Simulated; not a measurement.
# TlS2Cr, CAM-B3LYP: a self-consistent calculation at fixed positions

Program: an electronic-structure code (development build), plane waves with its own PAW datasets. The cell is strained, with displaced atoms. It was generated, and needn't be a real material.

## Input

Lengths are in Å, energies in eV and positions fractional. Keys for the starting density, mixing and convergence are left out.

```yaml
crystal:
  lattice:
    - [3.643916, 0.000528, -0.005021]
    - [-1.821501, 3.167004, 0.005649]
    - [-1.832175, 1.062974, 7.547358]
  atoms:
    - { symbol: Tl, position: [0.208965, 0.869563, 0.443651], spin: 0.0 }
    - { symbol: S, position: [0.446058, 0.725806, 0.110788], spin: 0.0 }
    - { symbol: Cr, position: [0.029582, 0.005359, 0.038496], spin: 3.0 }
    - { symbol: S, position: [0.668712, 0.386607, 0.81779], spin: 0.0 }
kpoints:
  mp_grid: { grid: [6, 6, 3], shift: [0, 0, 0] }
magnetization:
  spin_polarized: true
scf:
  occupations: { method: fermi_dirac }
hamiltonian:
  pseudopotentials: { kind: paw }
  xc: cam_b3lyp
basis:
  ecutwfc: 420
```

## Result

- Free energy: -16674.9219 eV per cell, -4168.7305 eV per atom (its zero depends on the PAW datasets)
- Energy extrapolated to zero smearing: -16674.9219 eV per cell
- Valence electrons: 39
- k-points at the start of the run: 56
- Spin: collinear
- Total spin moment of the cell: about 3.0 μB

Electrons near each atom are the smooth valence density's integral over a sphere (radii in Å: Tl 1.40, S 1.32, Cr 1.40). The spheres may overlap, only waves up to 11 Å⁻¹ are summed, and the values aren't ionic charges. The spin moments are the program's own, from other spheres that don't overlap.

| Atom | Electrons | Spin moment, μB |
|---|---|---|
| Tl 1 | 11.16 | 0.05 |
| S 2 | 5.87 | -0.05 |
| Cr 3 | 13.80 | 2.50 |
| S 4 | 5.23 | -0.17 |

Long-wave Fourier components of the smooth valence density, as its integral over the cell times exp(-iG·r), in electrons:

| h k l | d, Å | Re | Im |
|---|---|---|---|
| 0 0 1 | 7.544 | 8.08 | -5.53 |
| 0 0 2 | 3.772 | 13.8 | -0.24 |
| 0 1 0 | 3.136 | 11.9 | 6.01 |
| 1 -1 -1 | 3.129 | 10.2 | 6.51 |
| 1 0 0 | 3.128 | 7.14 | -7.23 |
| 0 1 1 | 3.052 | 8.64 | -9.34 |
| 1 0 -1 | 3.044 | 10.3 | 7.31 |
| 1 -1 0 | 3.039 | 4.59 | -7.32 |
| 1 -1 -2 | 2.762 | -1.38 | 2.76 |
| 0 1 -1 | 2.761 | -0.84 | 1.48 |
| 1 0 1 | 2.756 | 0.06 | 2.21 |
| 0 1 2 | 2.597 | 11.4 | 1.99 |
| 1 0 -2 | 2.592 | 7.70 | -5.09 |
| 1 -1 1 | 2.586 | 11.5 | 3.06 |

This state isn't known to be the ground state. A hybrid can settle in a wrong state on a partly filled d or f shell, so these values are doubtful.
